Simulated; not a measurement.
# Sr2Ag2Tl2, r2SCAN: a self-consistent calculation at fixed positions

Program: an electronic-structure code (development build), plane waves with its own PAW datasets. The cell is a known structure type with other elements put in, then strained and with its atoms displaced. It was generated, and needn't be a real material.

## Input

Lengths are in Å, energies in eV and positions fractional. Keys for the starting density, mixing and convergence are left out.

```yaml
crystal:
  lattice:
    - [4.731345, -0.037288, 0.137894]
    - [-2.397965, 4.126356, -0.128211]
    - [0.239815, -0.119013, 8.499225]
  atoms:
    - { symbol: Sr, position: [0.009693, 0.990113, 0.982895] }
    - { symbol: Sr, position: [0.023205, 0.017686, 0.508051] }
    - { symbol: Ag, position: [0.32608, 0.727366, 0.249905] }
    - { symbol: Ag, position: [0.664062, 0.340869, 0.749784] }
    - { symbol: Tl, position: [0.30674, 0.639479, 0.748873] }
    - { symbol: Tl, position: [0.644581, 0.315469, 0.2392] }
kpoints:
  mp_grid: { grid: [5, 5, 2], shift: [0.5, 0.5, 0.0] }
magnetization:
  spin_polarized: false
scf:
  occupations: { method: fermi_dirac, width: 0.0191 }
  lower_state_search: "off"
hamiltonian:
  pseudopotentials: { kind: paw }
  xc: r2scan
basis:
  ecutwfc: 500
```

## Result

- Free energy: -45236.2973 eV per cell, -7539.3829 eV per atom (its zero depends on the PAW datasets)
- Energy extrapolated to zero smearing: -45236.2932 eV per cell
- Valence electrons: 84
- k-points at the start of the run: 26
- Spin: not polarised

Electrons near each atom are the smooth valence density's integral over a sphere (radii in Å: Sr 1.40, Ag 1.40, Tl 1.40). The spheres may overlap, only waves up to 11 Å⁻¹ are summed, and the values aren't ionic charges.

| Atom | Electrons |
|---|---|
| Sr 1 | 8.02 |
| Sr 2 | 8.02 |
| Ag 3 | 18.23 |
| Ag 4 | 18.21 |
| Tl 5 | 11.50 |
| Tl 6 | 11.50 |

Long-wave Fourier components of the smooth valence density, as its integral over the cell times exp(-iG·r), in electrons:

| h k l | d, Å | Re | Im |
|---|---|---|---|
| 0 0 1 | 8.486 | 0.67 | 1.43 |
| 0 0 2 | 4.243 | -36.7 | -0.73 |
| 1 -1 0 | 4.122 | -15.5 | -5.88 |
| 0 1 0 | 4.106 | -7.36 | 0.63 |
| 1 0 0 | 4.070 | -11.1 | -3.09 |
| 1 -1 1 | 3.804 | 6.34 | 5.08 |
| 0 1 -1 | 3.737 | -12.4 | 7.35 |
| 1 0 1 | 3.721 | -10.9 | 3.32 |
| 0 1 1 | 3.657 | 12.0 | -6.42 |
| 1 0 -1 | 3.620 | 10.2 | -1.34 |
| 1 -1 -1 | 3.618 | -6.97 | -6.97 |
| 1 -1 2 | 3.055 | 31.4 | 4.41 |
| 0 1 -2 | 2.993 | 25.6 | -2.12 |
| 1 0 2 | 2.990 | 28.5 | 1.67 |

This state isn't known to be the ground state.
